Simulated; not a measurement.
# Mn2Cl2, PBEsol: a self-consistent calculation at fixed positions

Program: an electronic-structure code (development build), plane waves with its own PAW datasets. The cell is a known structure type with other elements put in, at an estimated volume, with no exact symmetry. It was generated, and needn't be a real material.

## Input

Lengths are in Å, energies in eV and positions fractional. Keys for the starting density, mixing and convergence are left out.

```yaml
crystal:
  lattice:
    - [3.426733, 0.011662, -0.011236]
    - [0.011662, 3.411118, -0.015479]
    - [-0.022472, -0.030958, 6.878364]
  atoms:
    - { symbol: Mn, position: [0.906357, 0.962522, 0.004494], spin: 4.15, spin_axis: [0.83556, -0.51693, -0.18608] }
    - { symbol: Cl, position: [0.636273, 0.539746, 0.2628035] }
    - { symbol: Mn, position: [0.906357, 0.962522, 0.504494], spin: 4.15, spin_axis: [-0.15911, -0.43568, 0.88593] }
    - { symbol: Cl, position: [0.636273, 0.539746, 0.7628035] }
kpoints:
  mp_grid: { grid: [5, 5, 3], shift: [0.0, 0.0, 0.0] }
magnetization:
  noncollinear: true
  spin_orbit: false
scf:
  occupations: { method: cold, width: 0.125 }
hamiltonian:
  pseudopotentials: { kind: paw }
  xc: pbesol
basis:
  ecutwfc: 420
```

## Result

The moments were held by a constraint that the input above leaves out: spin_locking {"lock_directions": true}.

- Free energy: -9858.2591 eV per cell, -2464.5648 eV per atom (its zero depends on the PAW datasets)
- Energy extrapolated to zero smearing: -9858.2610 eV per cell
- Valence electrons: 44
- k-points at the start of the run: 38
- Spin: spinor wavefunctions
- Total spin moment of the cell: about (2.7, -3.9, 2.8) μB

Electrons near each atom are the smooth valence density's integral over a sphere (radii in Å: Mn 1.40, Cl 1.28). The spheres may overlap, only waves up to 11 Å⁻¹ are summed, and the values aren't ionic charges. The spin moments are the program's own, under a smooth weight round each atom that overlaps its neighbours', so an atom can show some of a neighbour's spin and they needn't add up to the total.

| Atom | Electrons | Spin moment (x, y, z), μB |
|---|---|---|
| Mn 1 | 13.95 | 3.03, -1.87, -0.68 |
| Cl 2 | 6.24 | 0.03, -0.06, 0.05 |
| Mn 3 | 13.95 | -0.58, -1.58, 3.21 |
| Cl 4 | 6.24 | 0.05, -0.06, 0.03 |

Long-wave Fourier components of the smooth valence density, as its integral over the cell times exp(-iG·r), in electrons:

| h k l | d, Å | Re | Im |
|---|---|---|---|
| 0 0 2 | 3.439 | 14.2 | 0.07 |
| 1 0 0 | 3.427 | 13.1 | 18.5 |
| 0 1 0 | 3.411 | 13.7 | 7.25 |
| 1 0 -2 | 2.435 | 18.0 | 7.77 |
| 0 1 -2 | 2.433 | 22.1 | 4.80 |
| 1 1 0 | 2.426 | 14.2 | 8.97 |
| 1 0 2 | 2.420 | 17.9 | 5.11 |
| 0 1 2 | 2.411 | 22.0 | 1.35 |
| 1 -1 0 | 2.409 | 20.6 | 3.52 |
| 1 1 -2 | 1.993 | 8.07 | 13.9 |
| 1 -1 2 | 1.975 | 12.5 | 6.21 |
| 1 1 2 | 1.972 | 10.0 | 12.9 |
| 1 -1 -2 | 1.972 | 11.4 | 7.07 |
| 0 0 4 | 1.720 | 14.3 | -1.92 |
